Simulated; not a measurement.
# PdISCs2Br4, r2SCAN: a self-consistent calculation at fixed positions

Program: an electronic-structure code (development build), plane waves with its own PAW datasets. The cell is a crystal's, with a point defect. It was generated, and needn't be a real material.

## Input

Lengths are in Å, energies in eV and positions fractional. Keys for the starting density, mixing and convergence are left out.

```yaml
crystal:
  lattice:
    - [-4.186001, 4.202146, 4.475539]
    - [4.195761, -4.194224, 4.477256]
    - [4.178171, 4.186394, -4.468136]
  atoms:
    - { symbol: Pd, position: [0.049155, 0.022108, 0.048186] }
    - { symbol: I, position: [0.385365, 0.361894, 0.032989] }
    - { symbol: S, position: [0.665174, 0.649776, 0.986647] }
    - { symbol: Cs, position: [0.675077, 0.257864, 0.483082] }
    - { symbol: Cs, position: [0.236936, 0.730374, 0.518334] }
    - { symbol: Br, position: [0.197136, 0.172924, 0.410601] }
    - { symbol: Br, position: [0.154932, 0.731324, 0.954989] }
    - { symbol: Br, position: [0.834142, 0.793618, 0.633767] }
    - { symbol: Br, position: [0.837963, 0.231366, 0.034647] }
kpoints:
  mp_grid: { grid: [3, 3, 3], shift: [0.5, 0.0, 0.5] }
magnetization:
  spin_polarized: false
scf:
  occupations: { method: fermi_dirac }
  lower_state_search: "off"
hamiltonian:
  pseudopotentials: { kind: paw }
  xc: r2scan
basis:
  ecutwfc: 500
```

## Result

- Free energy: -37969.6050 eV per cell, -4218.8450 eV per atom (its zero depends on the PAW datasets)
- Energy extrapolated to zero smearing: -37969.5030 eV per cell
- Valence electrons: 87
- k-points at the start of the run: 14
- Spin: not polarised

Electrons near each atom are the smooth valence density's integral over a sphere (radii in Å: Pd 1.40, I 1.40, S 1.32, Cs 1.40, Br 1.40). The spheres may overlap, only waves up to 11 Å⁻¹ are summed, and the values aren't ionic charges.

| Atom | Electrons |
|---|---|
| Pd 1 | 17.53 |
| I 2 | 14.96 |
| S 3 | 4.89 |
| Cs 4 | 6.70 |
| Cs 5 | 6.68 |
| Br 6 | 6.37 |
| Br 7 | 6.12 |
| Br 8 | 6.13 |
| Br 9 | 6.08 |

Long-wave Fourier components of the smooth valence density, as its integral over the cell times exp(-iG·r), in electrons:

| h k l | d, Å | Re | Im |
|---|---|---|---|
| 1 0 0 | 6.127 | 10.1 | -11.3 |
| 0 1 0 | 6.122 | 6.44 | -9.00 |
| 0 1 -1 | 6.116 | 15.1 | -4.89 |
| 1 0 -1 | 6.109 | 12.7 | -7.02 |
| 1 -1 0 | 5.932 | 24.3 | -9.60 |
| 0 0 1 | 5.921 | 23.7 | -5.71 |
| 1 1 -1 | 4.476 | 17.6 | 6.01 |
| 1 -1 1 | 4.194 | 24.7 | -6.11 |
| 1 -1 -1 | 4.187 | 24.1 | 5.80 |
| 1 1 0 | 3.575 | 18.9 | 6.13 |
| 0 2 -1 | 3.574 | 15.1 | 9.67 |
| 2 0 -1 | 3.573 | 18.9 | 8.32 |
| 1 1 -2 | 3.566 | 15.1 | 11.1 |
| 2 -1 0 | 3.462 | 0.14 | -7.93 |

This state isn't known to be the ground state.
